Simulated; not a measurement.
# Cr2Na4F8, PBE: a self-consistent calculation at fixed positions

Program: an electronic-structure code (development build), plane waves with its own PAW datasets. The cell is disordered. It was generated, and needn't be a real material.

## Input

Lengths are in Å, energies in eV and positions fractional. Keys for the starting density, mixing and convergence are left out.

```yaml
crystal:
  lattice:
    - [6.749665, 0.86288, -1.048586]
    - [-0.758371, 6.006656, -0.918589]
    - [-0.964838, -0.756062, 5.26781]
  atoms:
    - { symbol: Cr, position: [0.719821, 0.329688, 0.825872] }
    - { symbol: Cr, position: [0.921926, 0.660923, 0.700967] }
    - { symbol: Na, position: [0.339566, 0.518034, 0.499737] }
    - { symbol: Na, position: [0.978678, 0.895569, 0.303634] }
    - { symbol: Na, position: [0.499086, 0.755735, 0.139279] }
    - { symbol: Na, position: [0.178172, 0.282319, 0.860306] }
    - { symbol: F, position: [0.920241, 0.036554, 0.900354] }
    - { symbol: F, position: [0.361488, 0.128044, 0.247366] }
    - { symbol: F, position: [0.167651, 0.935833, 0.005364] }
    - { symbol: F, position: [0.675108, 0.902686, 0.758817] }
    - { symbol: F, position: [0.628459, 0.153458, 0.370565] }
    - { symbol: F, position: [0.545271, 0.364194, 0.208829] }
    - { symbol: F, position: [0.273143, 0.889328, 0.752143] }
    - { symbol: F, position: [0.646005, 0.076098, 0.048995] }
kpoints:
  mp_grid: { grid: [3, 3, 4], shift: [0.5, 0.5, 0.0] }
magnetization:
  spin_polarized: false
scf:
  occupations: { method: fermi_dirac }
  lower_state_search: "off"
hamiltonian:
  pseudopotentials: { kind: paw }
  xc: pbe
basis:
  ecutwfc: 420
```

## Result

- Free energy: -19145.7477 eV per cell, -1367.5534 eV per atom (its zero depends on the PAW datasets)
- Energy extrapolated to zero smearing: -19145.4563 eV per cell
- Valence electrons: 120
- k-points at the start of the run: 19
- Spin: not polarised

Electrons near each atom are the smooth valence density's integral over a sphere (radii in Å: Cr 1.40, Na 1.40, F 0.96). The spheres may overlap, only waves up to 11 Å⁻¹ are summed, and the values aren't ionic charges.

| Atom | Electrons |
|---|---|
| Cr 1 | 12.69 |
| Cr 2 | 12.79 |
| Na 3 | 8.26 |
| Na 4 | 8.23 |
| Na 5 | 8.26 |
| Na 6 | 8.30 |
| F 7 | 6.71 |
| F 8 | 6.66 |
| F 9 | 6.70 |
| F 10 | 6.65 |
| F 11 | 6.66 |
| F 12 | 6.67 |
| F 13 | 6.67 |
| F 14 | 6.65 |

Long-wave Fourier components of the smooth valence density, as its integral over the cell times exp(-iG·r), in electrons:

| h k l | d, Å | Re | Im |
|---|---|---|---|
| 1 0 0 | 6.457 | -6.44 | 8.64 |
| 0 1 0 | 5.896 | 17.4 | -3.42 |
| 0 0 1 | 4.897 | 16.9 | 11.5 |
| 1 0 -1 | 4.780 | 8.68 | -18.4 |
| 1 -1 0 | 4.517 | -1.15 | -13.8 |
| 0 1 -1 | 4.393 | 21.8 | 0.15 |
| 1 1 0 | 4.207 | 11.1 | 14.1 |
| 1 1 -1 | 4.165 | -3.70 | -7.91 |
| 1 -1 -1 | 3.382 | -0.23 | 8.59 |
| 1 0 1 | 3.379 | -6.98 | 24.3 |
| 0 1 1 | 3.350 | 10.9 | -15.5 |
| 2 0 -1 | 3.265 | -2.03 | 10.2 |
| 1 -1 1 | 3.262 | -2.16 | -5.85 |
| 2 0 0 | 3.228 | -3.74 | -4.05 |

This state isn't known to be the ground state.
